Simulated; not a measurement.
# Se4CdIn2, r2SCAN: a self-consistent calculation at fixed positions

Program: an electronic-structure code (development build), plane waves with its own PAW datasets. The cell is a known structure type with other elements put in, at an estimated volume, with no exact symmetry. It was generated, and needn't be a real material.

## Input

Lengths are in Å, energies in eV and positions fractional. Keys for the starting density, mixing and convergence are left out.

```yaml
crystal:
  lattice:
    - [0.03009757, 5.6749046, 0.01187522]
    - [5.89125691, 0.03009757, 0.06914982]
    - [2.88989592, 2.8403454, -5.91483459]
  atoms:
    - { symbol: Se, position: [0.349169, 0.393465, 0.724797] }
    - { symbol: Se, position: [0.62569, 0.101661, 0.242825] }
    - { symbol: Se, position: [0.918424, 0.865289, 0.729878] }
    - { symbol: Se, position: [0.128987, 0.640441, 0.257479] }
    - { symbol: Cd, position: [0.998752, 0.011498, 0.007994] }
    - { symbol: In, position: [0.754148, 0.262514, 0.503306] }
    - { symbol: In, position: [0.506749, 0.481067, 0.998892] }
kpoints:
  mp_grid: { grid: [4, 4, 3], shift: [0.5, 0.5, 0.0] }
magnetization:
  spin_polarized: false
scf:
  occupations: { method: fermi_dirac }
  lower_state_search: "off"
hamiltonian:
  pseudopotentials: { kind: paw }
  xc: r2scan
basis:
  ecutwfc: 500
```

## Result

- Free energy: -41408.7740 eV per cell, -5915.5391 eV per atom (its zero depends on the PAW datasets)
- Energy extrapolated to zero smearing: -41408.7740 eV per cell
- Valence electrons: 110
- k-points at the start of the run: 24
- Spin: not polarised

Electrons near each atom are the smooth valence density's integral over a sphere (radii in Å: Se 1.40, Cd 1.40, In 1.40). The spheres may overlap, only waves up to 11 Å⁻¹ are summed, and the values aren't ionic charges.

| Atom | Electrons |
|---|---|
| Se 1 | 15.10 |
| Se 2 | 15.21 |
| Se 3 | 15.01 |
| Se 4 | 15.10 |
| Cd 5 | 18.99 |
| In 6 | 11.45 |
| In 7 | 11.42 |

Long-wave Fourier components of the smooth valence density, as the integral over the cell of the density times exp(-iG·r), in electrons:

| h k l | d, Å | Re | Im |
|---|---|---|---|
| 0 0 1 | 5.954 | 13.6 | -0.84 |
| 0 1 0 | 5.330 | 6.64 | -8.62 |
| 0 1 1 | 5.231 | 9.84 | 2.16 |
| 1 0 0 | 5.131 | 10.8 | 6.23 |
| 1 0 1 | 5.115 | 9.27 | -4.61 |
| 1 1 1 | 4.108 | 15.6 | -1.14 |
| 1 -1 0 | 4.066 | 14.5 | -0.38 |
| 1 1 0 | 3.412 | 32.8 | 45.6 |
| 1 -1 1 | 3.379 | 29.3 | 45.0 |
| 1 1 2 | 3.351 | 35.3 | -48.2 |
| 1 -1 -1 | 3.337 | 25.8 | -44.0 |
| 0 1 -1 | 3.328 | 7.43 | 9.35 |
| 1 0 -1 | 3.259 | 1.72 | -8.59 |
| 0 1 2 | 3.256 | 2.79 | -15.5 |

This state isn't known to be the ground state.
